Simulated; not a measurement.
# Li3LaBi2Ca2H2Br2, PBEsol: a self-consistent calculation at fixed positions

Program: an electronic-structure code (development build), plane waves with its own PAW datasets. The cell is a stack of two films. It was generated, and needn't be a real material.

## Input

Lengths are in Å, energies in eV and positions fractional. Keys for the starting density, mixing and convergence are left out.

```yaml
crystal:
  lattice:
    - [8.340929, -0.060812, 0.034816]
    - [-0.586888, -4.319425, -0.003176]
    - [0.034379, 0.001184, 8.593071]
  atoms:
    - { symbol: Li, position: [0.358752, 0.962255, 0.370911] }
    - { symbol: Li, position: [0.072971, 0.302924, 0.383355] }
    - { symbol: Li, position: [0.340919, 0.397116, 0.159011] }
    - { symbol: La, position: [0.696427, 0.616467, 0.391498] }
    - { symbol: Bi, position: [0.070862, 0.75985, 0.195609] }
    - { symbol: Bi, position: [0.586339, 0.077467, 0.085834] }
    - { symbol: Ca, position: [0.410846, 0.869328, 0.657927] }
    - { symbol: Ca, position: [0.129209, 0.376504, 0.846054] }
    - { symbol: H, position: [0.264186, 0.298825, 0.636161] }
    - { symbol: H, position: [0.258157, 0.860506, 0.848459] }
    - { symbol: Br, position: [0.937573, 0.83008, 0.677757] }
    - { symbol: Br, position: [0.585562, 0.333665, 0.848805] }
kpoints:
  mp_grid: { grid: [2, 4, 2], shift: [0.0, 0.0, 0.0] }
magnetization:
  spin_polarized: false
scf:
  occupations: { method: fermi_dirac }
  lower_state_search: "off"
hamiltonian:
  pseudopotentials: { kind: paw }
  xc: pbesol
basis:
  ecutwfc: 420
```

## Result

- Free energy: -40349.3700 eV per cell, -3362.4475 eV per atom (its zero depends on the PAW datasets)
- Energy extrapolated to zero smearing: -40349.2737 eV per cell
- Valence electrons: 86
- k-points at the start of the run: 12
- Spin: not polarised

Electrons near each atom are the smooth valence density's integral over a sphere (radii in Å: Li 1.40, La 1.40, Bi 1.40, Ca 1.40, H 0.66, Br 1.40). The spheres may overlap, only waves up to 11 Å⁻¹ are summed, and the values aren't ionic charges.

| Atom | Electrons |
|---|---|
| Li 1 | 2.67 |
| Li 2 | 2.61 |
| Li 3 | 2.65 |
| La 4 | 8.12 |
| Bi 5 | 12.93 |
| Bi 6 | 13.05 |
| Ca 7 | 8.49 |
| Ca 8 | 8.38 |
| H 9 | 0.61 |
| H 10 | 0.64 |
| Br 11 | 6.06 |
| Br 12 | 6.28 |

Long-wave Fourier components of the smooth valence density, as its integral over the cell times exp(-iG·r), in electrons:

| h k l | d, Å | Re | Im |
|---|---|---|---|
| 0 0 1 | 8.593 | 7.66 | -4.91 |
| 1 0 0 | 8.273 | -4.33 | -3.33 |
| 1 0 1 | 5.984 | 2.40 | -4.55 |
| 1 0 -1 | 5.936 | -7.54 | 1.86 |
| 0 1 0 | 4.324 | 5.29 | 7.47 |
| 0 0 2 | 4.296 | -13.2 | -6.97 |
| 2 0 0 | 4.136 | 12.8 | -19.9 |
| 1 -1 0 | 4.050 | -11.5 | -9.21 |
| 0 1 -1 | 3.863 | -4.31 | -9.29 |
| 0 1 1 | 3.862 | 9.18 | -12.7 |
| 1 0 2 | 3.825 | -13.1 | 14.2 |
| 1 0 -2 | 3.800 | -9.30 | 4.77 |
| 2 0 1 | 3.739 | -5.16 | -17.2 |
| 2 0 -1 | 3.715 | 17.2 | -15.9 |

This state isn't known to be the ground state.
